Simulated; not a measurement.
# Ba2CuWO6, PBE: a self-consistent calculation at fixed positions

Program: an electronic-structure code (development build), plane waves with its own PAW datasets. The cell is strained, with displaced atoms. It was generated, and needn't be a real material.

## Input

Lengths are in Å, energies in eV and positions fractional. Keys for the starting density, mixing and convergence are left out.

```yaml
crystal:
  lattice:
    - [-0.06365, 5.600507, -0.014313]
    - [5.586066, -0.06365, -0.013337]
    - [2.771558, 2.779536, -4.421472]
  atoms:
    - { symbol: Ba, position: [0.739882, 0.277282, 0.481228] }
    - { symbol: Ba, position: [0.218285, 0.76047, 0.506328] }
    - { symbol: Cu, position: [0.989522, 0.012572, 0.997034] }
    - { symbol: W, position: [0.495045, 0.525834, 0.962645] }
    - { symbol: O, position: [0.234843, 0.248955, 0.013743] }
    - { symbol: O, position: [0.270826, 0.782256, 0.003165] }
    - { symbol: O, position: [0.759365, 0.734827, 0.02105] }
    - { symbol: O, position: [0.714502, 0.231418, 0.023333] }
    - { symbol: O, position: [0.26439, 0.262593, 0.466361] }
    - { symbol: O, position: [0.726915, 0.714096, 0.57382] }
kpoints:
  mp_grid: { grid: [4, 4, 4], shift: [0.5, 0.0, 0.5] }
magnetization:
  spin_polarized: false
scf:
  occupations: { method: fermi_dirac, width: 0.0404 }
  lower_state_search: "off"
hamiltonian:
  pseudopotentials: { kind: paw }
  xc: pbe
basis:
  ecutwfc: 420
```

## Result

- Free energy: -32319.7477 eV per cell, -3231.9748 eV per atom (its zero depends on the PAW datasets)
- Energy extrapolated to zero smearing: -32319.7356 eV per cell
- Valence electrons: 89
- k-points at the start of the run: 32
- Spin: not polarised

Electrons near each atom are the smooth valence density's integral over a sphere (radii in Å: Ba 1.40, Cu 1.40, W 1.40, O 0.95). The spheres may overlap, only waves up to 11 Å⁻¹ are summed, and the values aren't ionic charges.

| Atom | Electrons |
|---|---|
| Ba 1 | 7.40 |
| Ba 2 | 7.40 |
| Cu 3 | 18.94 |
| W 4 | 13.34 |
| O 5 | 5.72 |
| O 6 | 5.68 |
| O 7 | 5.66 |
| O 8 | 5.65 |
| O 9 | 5.61 |
| O 10 | 5.87 |

Long-wave Fourier components of the smooth valence density, as its integral over the cell times exp(-iG·r), in electrons:

| h k l | d, Å | Re | Im |
|---|---|---|---|
| 1 0 1 | 4.737 | 4.44 | -0.79 |
| 0 1 1 | 4.728 | 5.00 | -1.56 |
| 1 0 0 | 4.715 | 4.97 | 0.72 |
| 0 1 0 | 4.707 | 5.56 | 0.03 |
| 0 0 1 | 4.408 | 25.6 | 1.31 |
| 1 -1 0 | 4.000 | 25.0 | -0.26 |
| 1 1 1 | 3.910 | 24.6 | -0.13 |
| 1 -1 1 | 2.962 | 18.5 | 7.30 |
| 1 -1 -1 | 2.962 | 19.3 | 1.40 |
| 1 1 2 | 2.935 | 19.1 | 4.42 |
| 1 1 0 | 2.915 | 18.5 | -2.43 |
| 2 0 1 | 2.800 | 17.8 | 5.77 |
| 0 2 1 | 2.792 | 18.1 | -2.07 |
| 1 0 2 | 2.607 | 12.5 | -2.81 |

This state isn't known to be the ground state.
